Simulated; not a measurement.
# Na3SO4F, PBE: a self-consistent calculation at fixed positions

Program: an electronic-structure code (development build), plane waves with its own PAW datasets. The cell is strained, with displaced atoms. It was generated, and needn't be a real material.

## Input

Lengths are in Å, energies in eV and positions fractional. Keys for the starting density, mixing and convergence are left out.

```yaml
crystal:
  lattice:
    - [4.895988, -0.0964, -0.046664]
    - [-0.250142, 4.928023, 0.06914]
    - [-0.197282, -0.089053, 4.825299]
  atoms:
    - { symbol: Na, position: [0.502021, 0.504252, 0.999817] }
    - { symbol: Na, position: [0.996935, 0.499464, 0.50125] }
    - { symbol: Na, position: [0.501598, 0.001029, 0.502302] }
    - { symbol: S, position: [0.496245, 0.49127, 0.496349] }
    - { symbol: O, position: [0.31447, 0.321027, 0.309359] }
    - { symbol: O, position: [0.668876, 0.674338, 0.327594] }
    - { symbol: O, position: [0.324857, 0.670847, 0.678032] }
    - { symbol: O, position: [0.674678, 0.323884, 0.674572] }
    - { symbol: F, position: [0.005884, 0.010322, 0.996725] }
kpoints:
  mp_grid: { grid: [4, 4, 4], shift: [0.0, 0.0, 0.0] }
magnetization:
  spin_polarized: false
scf:
  occupations: { method: fermi_dirac }
  lower_state_search: "off"
hamiltonian:
  pseudopotentials: { kind: paw }
  xc: pbe
basis:
  ecutwfc: 420
```

## Result

- Free energy: -8437.2549 eV per cell, -937.4728 eV per atom (its zero depends on the PAW datasets)
- Energy extrapolated to zero smearing: -8437.2549 eV per cell
- Valence electrons: 64
- k-points at the start of the run: 36
- Spin: not polarised

Electrons near each atom are the smooth valence density's integral over a sphere (radii in Å: Na 1.40, S 1.32, O 0.95, F 0.96). The spheres may overlap, only waves up to 11 Å⁻¹ are summed, and the values aren't ionic charges.

| Atom | Electrons |
|---|---|
| Na 1 | 9.50 |
| Na 2 | 9.35 |
| Na 3 | 9.28 |
| S 4 | 10.21 |
| O 5 | 6.03 |
| O 6 | 6.05 |
| O 7 | 5.94 |
| O 8 | 6.02 |
| F 9 | 6.63 |

Long-wave Fourier components of the smooth valence density, as its integral over the cell times exp(-iG·r), in electrons:

| h k l | d, Å | Re | Im |
|---|---|---|---|
| 0 1 0 | 4.923 | -15.0 | -0.63 |
| 1 0 0 | 4.879 | -14.8 | -0.28 |
| 0 0 1 | 4.824 | -14.4 | 0.13 |
| 1 -1 0 | 3.595 | 6.18 | 0.57 |
| 1 0 -1 | 3.520 | 6.10 | -0.78 |
| 0 1 -1 | 3.456 | 5.90 | -0.42 |
| 0 1 1 | 3.435 | 5.41 | -0.17 |
| 1 1 0 | 3.349 | 5.49 | -0.92 |
| 1 0 1 | 3.347 | 5.12 | -0.65 |
| 1 -1 -1 | 2.929 | 21.6 | 13.1 |
| 1 -1 1 | 2.838 | 21.7 | -12.2 |
| 1 1 -1 | 2.802 | 21.4 | -12.9 |
| 1 1 1 | 2.703 | 20.6 | 11.6 |
| 0 2 0 | 2.461 | 15.6 | -1.10 |

This state isn't known to be the ground state.
